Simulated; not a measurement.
# Sr3Ge6Cd6, RPBE: a self-consistent calculation at fixed positions

Program: an electronic-structure code (development build), plane waves with its own PAW datasets. The cell is a slab in vacuum. It was generated, and needn't be a real material.

## Input

Lengths are in Å, energies in eV and positions fractional. Keys for the starting density, mixing and convergence are left out.

```yaml
crystal:
  lattice:
    - [4.410587, 0.0, 0.0]
    - [2.238185, 6.193803, 0.0]
    - [0.0, 0.0, 28.88498229]
  atoms:
    - { symbol: Sr, position: [0.893367, 0.130928, 0.35225661] }
    - { symbol: Sr, position: [0.799359, 0.39049, 0.50294641] }
    - { symbol: Sr, position: [0.749698, 0.679927, 0.64560086] }
    - { symbol: Ge, position: [0.335126, 0.417446, 0.41392021] }
    - { symbol: Ge, position: [0.188297, 0.715387, 0.54218104] }
    - { symbol: Ge, position: [0.039131, 0.975632, 0.70572944] }
    - { symbol: Ge, position: [0.608281, 0.797235, 0.29427056] }
    - { symbol: Ge, position: [0.49724, 0.09605, 0.4479919] }
    - { symbol: Ge, position: [0.395355, 0.327993, 0.59807419] }
    - { symbol: Cd, position: [0.227953, 0.554228, 0.32958123] }
    - { symbol: Cd, position: [0.080846, 0.845948, 0.46564723] }
    - { symbol: Cd, position: [0.017709, 0.094675, 0.61497912] }
    - { symbol: Cd, position: [0.675561, 0.716371, 0.40493767] }
    - { symbol: Cd, position: [0.511395, 0.023805, 0.53376238] }
    - { symbol: Cd, position: [0.41661, 0.270075, 0.67737943] }
kpoints:
  mp_grid: { grid: [4, 3, 1], shift: [0.0, 0.0, 0.0] }
magnetization:
  spin_polarized: false
scf:
  occupations: { method: methfessel_paxton, width: 0.0963 }
  lower_state_search: "off"
hamiltonian:
  pseudopotentials: { kind: paw }
  xc: rpbe
efield:
  axis: 3
  dipole_correction: true
basis:
  ecutwfc: 420
```

## Result

- Free energy: -86032.3022 eV per cell, -5735.4868 eV per atom (its zero depends on the PAW datasets)
- Energy extrapolated to zero smearing: -86032.3025 eV per cell
- Valence electrons: 234
- k-points at the start of the run: 7
- Spin: not polarised

Electrons near each atom are the smooth valence density's integral over a sphere (radii in Å: Sr 1.40, Ge 1.40, Cd 1.40). The spheres may overlap, only waves up to 11 Å⁻¹ are summed, and the values aren't ionic charges.

| Atom | Electrons |
|---|---|
| Sr 1 | 8.01 |
| Sr 2 | 8.09 |
| Sr 3 | 8.01 |
| Ge 4 | 13.14 |
| Ge 5 | 12.97 |
| Ge 6 | 12.63 |
| Ge 7 | 12.57 |
| Ge 8 | 13.31 |
| Ge 9 | 13.11 |
| Cd 10 | 18.76 |
| Cd 11 | 18.99 |
| Cd 12 | 18.89 |
| Cd 13 | 18.77 |
| Cd 14 | 18.90 |
| Cd 15 | 18.85 |

Long-wave Fourier components of the smooth valence density, as its integral over the cell times exp(-iG·r), in electrons:

| h k l | d, Å | Re | Im |
|---|---|---|---|
| 0 0 1 | 28.885 | -168 | 2.45 |
| 0 0 2 | 14.443 | 37.5 | 0.05 |
| 0 0 3 | 9.628 | 37.1 | -6.68 |
| 0 0 4 | 7.221 | -21.6 | 12.0 |
| 0 1 0 | 6.194 | 22.7 | 5.95 |
| 0 1 1 | 6.056 | 20.1 | 21.7 |
| 0 1 -1 | 6.056 | -57.3 | -30.1 |
| 0 0 5 | 5.777 | -16.7 | -12.3 |
| 0 1 2 | 5.692 | -25.2 | -20.9 |
| 0 1 -2 | 5.692 | 54.2 | 30.9 |
| 0 1 3 | 5.209 | -9.46 | -9.22 |
| 0 1 -3 | 5.209 | -29.4 | -18.7 |
| 0 0 6 | 4.814 | 13.0 | 8.05 |
| 0 1 4 | 4.701 | 37.3 | 33.5 |

This state isn't known to be the ground state.
